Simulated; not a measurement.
# NbNC2H6, LDA: a self-consistent calculation at fixed positions

Program: an electronic-structure code (development build), plane waves with its own PAW datasets. The system is an isolated atom, molecule or cluster in a periodic box.

## Input

Lengths are in Å, energies in eV and positions fractional. Keys for the starting density, mixing and convergence are left out.

```yaml
crystal:
  lattice:
    - [16.310873, 0.0, 0.0]
    - [0.0, 16.310873, 0.0]
    - [0.0, 0.0, 16.310873]
  atoms:
    - { symbol: Nb, position: [0.5, 0.5, 0.5] }
    - { symbol: "N", position: [0.622213797, 0.5, 0.550207482] }
    - { symbol: C, position: [0.437284065, 0.608627186, 0.551529521] }
    - { symbol: H, position: [0.43907058, 0.60553285, 0.618260522] }
    - { symbol: H, position: [0.468404187, 0.663988558, 0.530734103] }
    - { symbol: H, position: [0.373779649, 0.609357056, 0.530734103] }
    - { symbol: C, position: [0.437284065, 0.391372814, 0.551529521] }
    - { symbol: H, position: [0.43907058, 0.39446715, 0.618260522] }
    - { symbol: H, position: [0.373779649, 0.390642944, 0.530734103] }
    - { symbol: H, position: [0.468404187, 0.336011442, 0.530734103] }
kpoints:
  mp_grid: { grid: [1, 1, 1], shift: [0.0, 0.0, 0.0] }
magnetization:
  spin_polarized: false
scf:
  occupations: { method: gaussian, width: 0.0158 }
  lower_state_search: "off"
hamiltonian:
  pseudopotentials: { kind: paw }
  xc: lda
basis:
  ecutwfc: 420
```

## Result

- Free energy: -5389.2800 eV per cell, -538.9280 eV per atom (its zero depends on the PAW datasets)
- Energy extrapolated to zero smearing: -5389.2800 eV per cell
- Valence electrons: 32
- k-points at the start of the run: 1
- Spin: not polarised

Electrons near each atom are the smooth valence density's integral over a sphere (radii in Å: Nb 1.40, N 1.02, C 1.06, H 0.66). The spheres may overlap, only waves up to 11 Å⁻¹ are summed, and the values aren't ionic charges.

| Atom | Electrons |
|---|---|
| Nb 1 | 11.22 |
| N 2 | 4.32 |
| C 3 | 4.41 |
| H 4 | 0.84 |
| H 5 | 0.84 |
| H 6 | 0.85 |
| C 7 | 4.41 |
| H 8 | 0.84 |
| H 9 | 0.85 |
| H 10 | 0.84 |

Long-wave Fourier components of the smooth valence density, as its integral over the cell times exp(-iG·r), in electrons:

| h k l | d, Å | Re | Im |
|---|---|---|---|
| 0 0 1 | 16.311 | -30.1 | 6.40 |
| 0 1 0 | 16.311 | -27.8 | 0.00 |
| 1 0 0 | 16.311 | -28.5 | -1.85 |
| 0 1 1 | 11.534 | 26.2 | -5.19 |
| 0 1 -1 | 11.534 | 26.2 | 5.19 |
| 1 0 1 | 11.534 | 27.5 | -3.79 |
| 1 0 -1 | 11.534 | 26.2 | 7.06 |
| 1 1 0 | 11.534 | 24.7 | 0.49 |
| 1 -1 0 | 11.534 | 24.7 | 0.49 |
| 1 1 1 | 9.417 | -23.6 | 3.95 |
| 1 1 -1 | 9.417 | -23.2 | -4.73 |
| 1 -1 1 | 9.417 | -23.6 | 3.95 |
| 1 -1 -1 | 9.417 | -23.2 | -4.73 |
| 0 0 2 | 8.155 | 25.2 | -11.1 |

This state isn't known to be the ground state.
